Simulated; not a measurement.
# ZrCs2Cl6, LDA: a self-consistent calculation at fixed positions

Program: an electronic-structure code (development build), plane waves with its own PAW datasets. The cell is strained, with displaced atoms. It was generated, and needn't be a real material.

## Input

Lengths are in Å, energies in eV and positions fractional. Keys for the starting density, mixing and convergence are left out.

```yaml
crystal:
  lattice:
    - [-0.081664, 5.396013, 5.425992]
    - [5.217554, -0.139289, 5.483617]
    - [5.046683, 5.282767, 0.031582]
  atoms:
    - { symbol: Zr, position: [0.990419, 0.017468, 0.964467] }
    - { symbol: Cs, position: [0.226202, 0.270478, 0.267648] }
    - { symbol: Cs, position: [0.755663, 0.799229, 0.721862] }
    - { symbol: Cl, position: [0.793375, 0.223561, 0.261924] }
    - { symbol: Cl, position: [0.277539, 0.722008, 0.228859] }
    - { symbol: Cl, position: [0.248207, 0.779064, 0.729838] }
    - { symbol: Cl, position: [0.739855, 0.26877, 0.772333] }
    - { symbol: Cl, position: [0.228585, 0.245217, 0.814765] }
    - { symbol: Cl, position: [0.738664, 0.763509, 0.246186] }
kpoints:
  mp_grid: { grid: [3, 3, 3], shift: [0.0, 0.5, 0.5] }
magnetization:
  spin_polarized: false
scf:
  occupations: { method: fermi_dirac }
  lower_state_search: "off"
hamiltonian:
  pseudopotentials: { kind: paw }
  xc: lda
basis:
  ecutwfc: 420
```

## Result

- Free energy: -21368.0099 eV per cell, -2374.2233 eV per atom (its zero depends on the PAW datasets)
- Energy extrapolated to zero smearing: -21368.0099 eV per cell
- Valence electrons: 72
- k-points at the start of the run: 14
- Spin: not polarised

Electrons near each atom are the smooth valence density's integral over a sphere (radii in Å: Zr 1.40, Cs 1.40, Cl 1.28). The spheres may overlap, only waves up to 11 Å⁻¹ are summed, and the values aren't ionic charges.

| Atom | Electrons |
|---|---|
| Zr 1 | 9.74 |
| Cs 2 | 6.66 |
| Cs 3 | 6.66 |
| Cl 4 | 6.15 |
| Cl 5 | 6.11 |
| Cl 6 | 6.16 |
| Cl 7 | 6.18 |
| Cl 8 | 6.15 |
| Cl 9 | 6.11 |

Long-wave Fourier components of the smooth valence density, as the integral over the cell of the density times exp(-iG·r), in electrons:

| h k l | d, Å | Re | Im |
|---|---|---|---|
| 0 1 0 | 6.306 | 11.8 | -1.29 |
| 1 0 0 | 6.215 | 11.4 | 0.46 |
| 1 1 1 | 6.086 | 8.51 | 1.66 |
| 0 0 1 | 6.036 | 10.3 | 1.23 |
| 1 1 0 | 5.438 | 8.56 | -1.23 |
| 1 0 1 | 5.404 | 7.30 | -0.05 |
| 0 1 1 | 5.168 | 7.57 | 0.92 |
| 0 1 -1 | 3.841 | 6.04 | -6.62 |
| 1 -1 0 | 3.827 | 7.19 | 6.71 |
| 2 1 1 | 3.825 | 6.08 | -0.19 |
| 1 2 1 | 3.778 | 5.89 | -0.05 |
| 1 0 -1 | 3.716 | 6.74 | -2.55 |
| 1 1 2 | 3.649 | 5.49 | 0.47 |
| 1 -1 1 | 3.301 | 11.0 | 1.71 |

This state isn't known to be the ground state.
